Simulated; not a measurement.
# OC, r2SCAN: a self-consistent calculation at fixed positions

Program: an electronic-structure code (development build), plane waves with its own PAW datasets. The system is an isolated atom, molecule or cluster in a periodic box.

## Input

Lengths are in Å, energies in eV and positions fractional. Keys for the starting density, mixing and convergence are left out.

```yaml
crystal:
  lattice:
    - [10.513293, 0.0, 0.0]
    - [0.0, 11.126692, 0.0]
    - [0.0, 0.0, 10.635473]
  atoms:
    - { symbol: O, position: [0.485315641, 0.547573189, 0.528018689] }
    - { symbol: C, position: [0.514684359, 0.452426811, 0.471981311], spin: 2.0 }
kpoints:
  mp_grid: { grid: [1, 1, 1], shift: [0.0, 0.0, 0.0] }
magnetization:
  spin_polarized: true
scf:
  occupations: { method: fermi_dirac }
hamiltonian:
  pseudopotentials: { kind: paw }
  xc: r2scan
basis:
  ecutwfc: 500
```

## Result

- Free energy: -817.5881 eV per cell, -408.7941 eV per atom (its zero depends on the PAW datasets)
- Energy extrapolated to zero smearing: -817.5881 eV per cell
- Valence electrons: 10
- k-points at the start of the run: 1
- Spin: collinear, with every site's spin moment under 0.01 μB

Electrons near each atom are the smooth valence density's integral over a sphere (radii in Å: O 0.95, C 1.06). The spheres may overlap, only waves up to 11 Å⁻¹ are summed, and the values aren't ionic charges.

| Atom | Electrons |
|---|---|
| O 1 | 5.78 |
| C 2 | 4.08 |

Long-wave Fourier components of the smooth valence density, as its integral over the cell times exp(-iG·r), in electrons:

| h k l | d, Å | Re | Im |
|---|---|---|---|
| 0 1 0 | 11.127 | -9.20 | 0.63 |
| 0 0 1 | 10.636 | -9.47 | 0.37 |
| 1 0 0 | 10.513 | -9.58 | -0.19 |
| 0 1 1 | 7.688 | 8.20 | -1.00 |
| 0 1 -1 | 7.688 | 9.24 | -0.26 |
| 1 1 0 | 7.642 | 9.09 | -0.43 |
| 1 -1 0 | 7.642 | 8.55 | 0.82 |
| 1 0 1 | 7.477 | 9.25 | -0.18 |
| 1 0 -1 | 7.477 | 8.92 | 0.56 |
| 1 1 1 | 6.206 | -8.27 | 0.80 |
| 1 1 -1 | 6.206 | -8.97 | 0.06 |
| 1 -1 1 | 6.206 | -8.75 | -0.45 |
| 1 -1 -1 | 6.206 | -7.46 | -1.18 |
| 0 2 0 | 5.563 | 7.11 | -1.24 |

This state isn't known to be the ground state.
